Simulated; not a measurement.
# Co3B2Ce, PBE with spin-orbit coupling: a self-consistent calculation at fixed positions

Program: an electronic-structure code (development build), plane waves with its own PAW datasets. The cell is strained, with displaced atoms. It was generated, and needn't be a real material.

## Input

Lengths are in Å, energies in eV and positions fractional. Keys for the starting density, mixing and convergence are left out.

```yaml
crystal:
  lattice:
    - [4.98838498, -0.07248133, 0.01808378]
    - [-2.5569631, 4.39519973, 0.03281919]
    - [0.01085527, 0.02901561, 3.11598766]
  atoms:
    - { symbol: Co, position: [0.4991138, 0.99388018, 0.49536689] }
    - { symbol: Co, position: [0.50215011, 0.50274512, 0.5029425] }
    - { symbol: Co, position: [0.00556311, 0.5063219, 0.50352147] }
    - { symbol: B, position: [0.33271963, 0.66809991, 0.99829871] }
    - { symbol: B, position: [0.6612742, 0.3279968, 0.99487058] }
    - { symbol: Ce, position: [0.0054679, 0.00079253, 0.99252353] }
kpoints:
  mp_grid: { grid: [4, 4, 6], shift: [0.5, 0.5, 0.5] }
magnetization:
  noncollinear: true
  spin_orbit: true
scf:
  occupations: { method: fermi_dirac, width: 0.0226 }
hamiltonian:
  pseudopotentials: { kind: paw_fr }
  xc: pbe
basis:
  ecutwfc: 420
```

## Result

- Free energy: -22275.3417 eV per cell, -3712.5569 eV per atom (its zero depends on the PAW datasets)
- Energy extrapolated to zero smearing: -22275.3387 eV per cell
- Valence electrons: 69
- k-points at the start of the run: 48
- Spin: spinor wavefunctions, with every site's spin moment under 0.01 μB

Electrons near each atom are the smooth valence density's integral over a sphere (radii in Å: Co 1.39, B 1.15, Ce 1.40). The spheres may overlap, only waves up to 11 Å⁻¹ are summed, and the values aren't ionic charges.

| Atom | Electrons |
|---|---|
| Co 1 | 17.34 |
| Co 2 | 17.28 |
| Co 3 | 17.33 |
| B 4 | 2.94 |
| B 5 | 2.90 |
| Ce 6 | 9.49 |

Long-wave Fourier components of the smooth valence density, as its integral over the cell times exp(-iG·r), in electrons:

| h k l | d, Å | Re | Im |
|---|---|---|---|
| 1 -1 0 | 4.383 | -9.30 | 0.23 |
| 0 1 0 | 4.357 | -9.21 | 1.34 |
| 1 0 0 | 4.275 | -9.36 | -0.69 |
| 0 0 1 | 3.115 | -30.8 | 0.45 |
| 0 1 1 | 2.557 | 13.8 | -1.81 |
| 1 -1 -1 | 2.543 | 13.6 | -0.89 |
| 1 -2 0 | 2.542 | -6.32 | 1.00 |
| 1 0 1 | 2.537 | 13.6 | 0.68 |
| 1 -1 1 | 2.536 | 13.7 | -0.04 |
| 0 1 -1 | 2.512 | 13.5 | -0.44 |
| 1 0 -1 | 2.499 | 13.5 | -0.32 |
| 2 -1 0 | 2.493 | -6.43 | 0.01 |
| 1 1 0 | 2.479 | -6.43 | -0.05 |
| 2 -2 0 | 2.192 | 32.2 | -0.65 |

This state isn't known to be the ground state. An open f shell has many self-consistent states, and a run often ends in a higher one.
